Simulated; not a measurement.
# Ag2O2Bi6, PBE with spin-orbit coupling: a self-consistent calculation at fixed positions

Program: an electronic-structure code (development build), plane waves with its own PAW datasets. The cell is a known structure type with other elements put in, then strained and with its atoms displaced. It was generated, and needn't be a real material.

## Input

Lengths are in Å, energies in eV and positions fractional. Keys for the starting density, mixing and convergence are left out.

```yaml
crystal:
  lattice:
    - [7.228336, -0.008099, -0.035299]
    - [-3.621182, 6.250478, 0.055217]
    - [-0.031827, 0.039114, 6.468846]
  atoms:
    - { symbol: Ag, position: [0.677854, 0.312102, 0.230548] }
    - { symbol: Ag, position: [0.32152, 0.663654, 0.783] }
    - { symbol: O, position: [0.019829, 0.989023, 0.994028] }
    - { symbol: O, position: [0.987755, 0.9953, 0.459063] }
    - { symbol: Bi, position: [0.178915, 0.351379, 0.239486] }
    - { symbol: Bi, position: [0.864627, 0.187141, 0.744607] }
    - { symbol: Bi, position: [0.674743, 0.843168, 0.25295] }
    - { symbol: Bi, position: [0.80765, 0.662588, 0.765414] }
    - { symbol: Bi, position: [0.17653, 0.848763, 0.247305] }
    - { symbol: Bi, position: [0.309916, 0.160728, 0.712501] }
kpoints:
  mp_grid: { grid: [3, 3, 3], shift: [0.5, 0.5, 0.0] }
magnetization:
  noncollinear: true
  spin_orbit: true
scf:
  occupations: { method: fermi_dirac, width: 0.01 }
hamiltonian:
  pseudopotentials: { kind: paw_fr }
  xc: pbe
basis:
  ecutwfc: 420
```

## Result

- Free energy: -90945.2673 eV per cell, -9094.5267 eV per atom (its zero depends on the PAW datasets)
- Energy extrapolated to zero smearing: -90945.2658 eV per cell
- Valence electrons: 140
- k-points at the start of the run: 14
- Spin: spinor wavefunctions, with every site's spin moment under 0.01 μB

Electrons near each atom are the smooth valence density's integral over a sphere (radii in Å: Ag 1.40, O 0.95, Bi 1.40). The spheres may overlap, only waves up to 11 Å⁻¹ are summed, and the values aren't ionic charges.

| Atom | Electrons |
|---|---|
| Ag 1 | 17.79 |
| Ag 2 | 17.80 |
| O 3 | 5.47 |
| O 4 | 5.50 |
| Bi 5 | 12.69 |
| Bi 6 | 12.68 |
| Bi 7 | 12.70 |
| Bi 8 | 12.68 |
| Bi 9 | 12.68 |
| Bi 10 | 12.68 |

Long-wave Fourier components of the smooth valence density, as its integral over the cell times exp(-iG·r), in electrons:

| h k l | d, Å | Re | Im |
|---|---|---|---|
| 0 0 1 | 6.468 | 4.50 | -1.85 |
| 1 -1 0 | 6.262 | 6.19 | 2.94 |
| 1 0 0 | 6.250 | 9.73 | -2.19 |
| 0 1 0 | 6.246 | 7.64 | -1.56 |
| 1 -1 -1 | 4.532 | 3.98 | -2.42 |
| 0 1 1 | 4.520 | -13.2 | -0.87 |
| 1 0 -1 | 4.500 | -10.1 | -1.70 |
| 1 0 1 | 4.489 | 9.00 | 1.42 |
| 1 -1 1 | 4.467 | -11.0 | 4.80 |
| 0 1 -1 | 4.466 | 3.80 | 8.84 |
| 2 -1 0 | 3.614 | 18.7 | 0.11 |
| 1 -2 0 | 3.611 | 18.6 | -8.26 |
| 1 1 0 | 3.605 | 19.2 | -2.62 |
| 0 0 2 | 3.234 | -66.2 | 0.89 |

This state isn't known to be the ground state.
